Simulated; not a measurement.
# Li2PbSiS4, PBE: a self-consistent calculation at fixed positions

Program: an electronic-structure code (development build), plane waves with its own PAW datasets. The cell is strained, with displaced atoms. It was generated, and needn't be a real material.

## Input

Lengths are in Å, energies in eV and positions fractional. Keys for the starting density, mixing and convergence are left out.

```yaml
crystal:
  lattice:
    - [-3.22726, 3.238542, 3.867099]
    - [3.215761, -3.231656, 3.851737]
    - [3.227899, 3.232295, -3.861345]
  atoms:
    - { symbol: Li, position: [0.748792, 0.222735, 0.504024] }
    - { symbol: Li, position: [0.245738, 0.752227, 0.502303] }
    - { symbol: Pb, position: [0.52147, 0.509854, 0.008107] }
    - { symbol: Si, position: [0.997856, 0.001675, 0.011627] }
    - { symbol: S, position: [0.345229, 0.339854, 0.387979] }
    - { symbol: S, position: [0.657034, 0.035446, 0.99569] }
    - { symbol: S, position: [0.97267, 0.954497, 0.631948] }
    - { symbol: S, position: [0.015191, 0.644369, 0.984835] }
kpoints:
  mp_grid: { grid: [4, 4, 4], shift: [0.5, 0.5, 0.5] }
magnetization:
  spin_polarized: false
scf:
  occupations: { method: fermi_dirac }
  lower_state_search: "off"
hamiltonian:
  pseudopotentials: { kind: paw }
  xc: pbe
basis:
  ecutwfc: 420
```

## Result

- Free energy: -16567.2697 eV per cell, -2070.9087 eV per atom (its zero depends on the PAW datasets)
- Energy extrapolated to zero smearing: -16567.2697 eV per cell
- Valence electrons: 48
- k-points at the start of the run: 32
- Spin: not polarised

Electrons near each atom are the smooth valence density's integral over a sphere (radii in Å: Li 1.40, Pb 1.40, Si 1.40, S 1.32). The spheres may overlap, only waves up to 11 Å⁻¹ are summed, and the values aren't ionic charges.

| Atom | Electrons |
|---|---|
| Li 1 | 2.80 |
| Li 2 | 2.81 |
| Pb 3 | 11.78 |
| Si 4 | 4.35 |
| S 5 | 5.46 |
| S 6 | 5.50 |
| S 7 | 5.48 |
| S 8 | 5.47 |

Long-wave Fourier components of the smooth valence density, as its integral over the cell times exp(-iG·r), in electrons:

| h k l | d, Å | Re | Im |
|---|---|---|---|
| 1 0 0 | 4.963 | -4.16 | 1.83 |
| 0 1 -1 | 4.955 | -4.42 | 0.19 |
| 1 0 -1 | 4.954 | -4.27 | 1.46 |
| 0 1 0 | 4.939 | -4.27 | 0.68 |
| 0 0 1 | 4.566 | 10.2 | 0.33 |
| 1 -1 0 | 4.566 | 10.4 | -1.20 |
| 1 1 -1 | 3.859 | 1.56 | -1.98 |
| 1 -1 1 | 3.235 | 4.71 | -1.12 |
| 1 -1 -1 | 3.222 | 4.12 | -0.01 |
| 2 0 -1 | 2.952 | 11.4 | -9.25 |
| 1 1 -2 | 2.949 | 11.0 | 8.48 |
| 1 1 0 | 2.946 | 10.8 | 7.10 |
| 0 2 -1 | 2.942 | 12.2 | -8.50 |
| 2 -1 0 | 2.710 | -7.40 | -3.91 |

This state isn't known to be the ground state.
